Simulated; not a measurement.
# La2O6Mn2, r2SCAN +U: a self-consistent calculation at fixed positions

Program: an electronic-structure code (development build), plane waves with its own PAW datasets. The cell matches entry 1542145 of the Crystallography Open Database, at 1.040 times its volume per atom.

## Input

Lengths are in Å, energies in eV and positions fractional. Keys for the starting density, mixing and convergence are left out.

```yaml
crystal:
  lattice:
    - [3.93103263, 3.93103263, 0.0]
    - [3.93103263, -3.93103263, 0.0]
    - [0.0, 0.0, 3.93103263]
  atoms:
    - { symbol: La, position: [0.0, 0.0, 0.0] }
    - { symbol: La, position: [0.5, 0.5, 0.0] }
    - { symbol: O, position: [0.0, 0.5, 0.0] }
    - { symbol: O, position: [0.5, 0.0, 0.0] }
    - { symbol: O, position: [0.25, 0.75, 0.5] }
    - { symbol: O, position: [0.75, 0.25, 0.5] }
    - { symbol: O, position: [0.25, 0.25, 0.5] }
    - { symbol: O, position: [0.75, 0.75, 0.5] }
    - { symbol: Mn, position: [0.0, 0.5, 0.5] }
    - { symbol: Mn, position: [0.5, 0.0, 0.5] }
kpoints:
  mp_grid: { grid: [3, 3, 5], shift: [0.5, 0.5, 0.5] }
magnetization:
  spin_polarized: true
scf:
  occupations: { method: fermi_dirac }
hamiltonian:
  pseudopotentials: { kind: paw }
  xc: r2scan
  hubbard:
    projectors: all-electron-ortho-atomic
    sites: [{ species: Mn, l: d, u: 7.61, j: 0.92 }]
basis:
  ecutwfc: 500
```

## Result

- Free energy: -23757.4256 eV per cell, -2375.7426 eV per atom (its zero depends on the PAW datasets)
- Energy extrapolated to zero smearing: -23757.4099 eV per cell
- Valence electrons: 88
- k-points at the start of the run: 9
- Spin: collinear
- Total spin moment of the cell: about 8.0 μB

Electrons near each atom are the smooth valence density's integral over a sphere (radii in Å: La 1.40, O 0.95, Mn 1.40). The spheres may overlap, only waves up to 11 Å⁻¹ are summed, and the values aren't ionic charges. The spin moments are the program's own, from other spheres that don't overlap.

| Atom | Electrons | Spin moment, μB |
|---|---|---|
| La 1 | 8.03 | 0.01 |
| La 2 | 8.03 | 0.01 |
| O 3 | 5.75 | -0.10 |
| O 4 | 5.75 | -0.10 |
| O 5 | 5.75 | -0.09 |
| O 6 | 5.75 | -0.09 |
| O 7 | 5.75 | -0.09 |
| O 8 | 5.75 | -0.09 |
| Mn 9 | 15.26 | 3.69 |
| Mn 10 | 15.26 | 3.69 |

Long-wave Fourier components of the smooth valence density, as its integral over the cell times exp(-iG·r), in electrons:

| h k l | d, Å | Re | Im |
|---|---|---|---|
| 1 1 0 | 3.931 | -22.3 | 0.00 |
| 1 -1 0 | 3.931 | -22.3 | 0.00 |
| 0 0 1 | 3.931 | -22.3 | 0.00 |
| 0 2 0 | 2.780 | 17.8 | 0.00 |
| 1 1 1 | 2.780 | 17.8 | 0.00 |
| 1 1 -1 | 2.780 | 17.8 | 0.00 |
| 1 -1 1 | 2.780 | 17.8 | 0.00 |
| 1 -1 -1 | 2.780 | 17.8 | 0.00 |
| 2 0 0 | 2.780 | 17.8 | 0.00 |
| 0 2 1 | 2.270 | 8.94 | 0.00 |
| 0 2 -1 | 2.270 | 8.94 | 0.00 |
| 2 0 1 | 2.270 | 8.94 | 0.00 |
| 2 0 -1 | 2.270 | 8.94 | 0.00 |
| 2 2 0 | 1.966 | 35.2 | 0.00 |

This state isn't known to be the ground state.
